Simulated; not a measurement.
# TbSi2Co2, PBE: a self-consistent calculation at fixed positions

Program: an electronic-structure code (development build), plane waves with its own PAW datasets. The cell is a known structure type with other elements put in, at an estimated volume. It was generated, and needn't be a real material.

## Input

Lengths are in Å, energies in eV and positions fractional. Keys for the starting density, mixing and convergence are left out.

```yaml
crystal:
  lattice:
    - [0.0, 3.943774, 0.0]
    - [3.943774, 0.0, 0.0]
    - [1.971887, 1.971887, -4.994714]
  atoms:
    - { symbol: Tb, position: [0.0, 0.0, 0.0] }
    - { symbol: Si, position: [0.3728, 0.3728, 0.2544] }
    - { symbol: Si, position: [0.6272, 0.6272, 0.7456] }
    - { symbol: Co, position: [0.75, 0.25, 0.5] }
    - { symbol: Co, position: [0.25, 0.75, 0.5] }
kpoints:
  mp_grid: { grid: [5, 5, 4], shift: [0.5, 0.5, 0.0] }
magnetization:
  spin_polarized: false
scf:
  occupations: { method: fermi_dirac }
  lower_state_search: "off"
hamiltonian:
  pseudopotentials: { kind: paw }
  xc: pbe
basis:
  ecutwfc: 420
```

## Result

- Free energy: -21466.4176 eV per cell, -4293.2835 eV per atom (its zero depends on the PAW datasets)
- Energy extrapolated to zero smearing: -21465.9793 eV per cell
- Valence electrons: 61
- k-points at the start of the run: 33
- Spin: not polarised

Electrons near each atom are the smooth valence density's integral over a sphere (radii in Å: Tb 1.40, Si 1.40, Co 1.39). The spheres may overlap, only waves up to 11 Å⁻¹ are summed, and the values aren't ionic charges.

| Atom | Electrons |
|---|---|
| Tb 1 | 16.88 |
| Si 2 | 3.70 |
| Si 3 | 3.70 |
| Co 4 | 16.92 |
| Co 5 | 16.92 |

Long-wave Fourier components of the smooth valence density, as its integral over the cell times exp(-iG·r), in electrons:

| h k l | d, Å | Re | Im |
|---|---|---|---|
| 0 0 1 | 4.995 | -15.0 | 0.00 |
| 0 1 0 | 3.668 | 10.9 | 0.00 |
| 0 1 1 | 3.668 | 10.9 | 0.00 |
| 1 0 0 | 3.668 | 10.9 | 0.00 |
| 1 0 1 | 3.668 | 10.9 | 0.00 |
| 1 1 1 | 2.789 | -11.6 | 0.00 |
| 1 -1 0 | 2.789 | -11.6 | 0.00 |
| 0 1 2 | 2.544 | 11.0 | 0.00 |
| 0 1 -1 | 2.544 | 11.0 | 0.00 |
| 1 0 2 | 2.544 | 11.0 | 0.00 |
| 1 0 -1 | 2.544 | 11.0 | 0.00 |
| 0 0 2 | 2.497 | 31.3 | 0.00 |
| 1 1 0 | 2.435 | 31.8 | 0.00 |
| 1 1 2 | 2.435 | 31.8 | 0.00 |

This state isn't known to be the ground state.
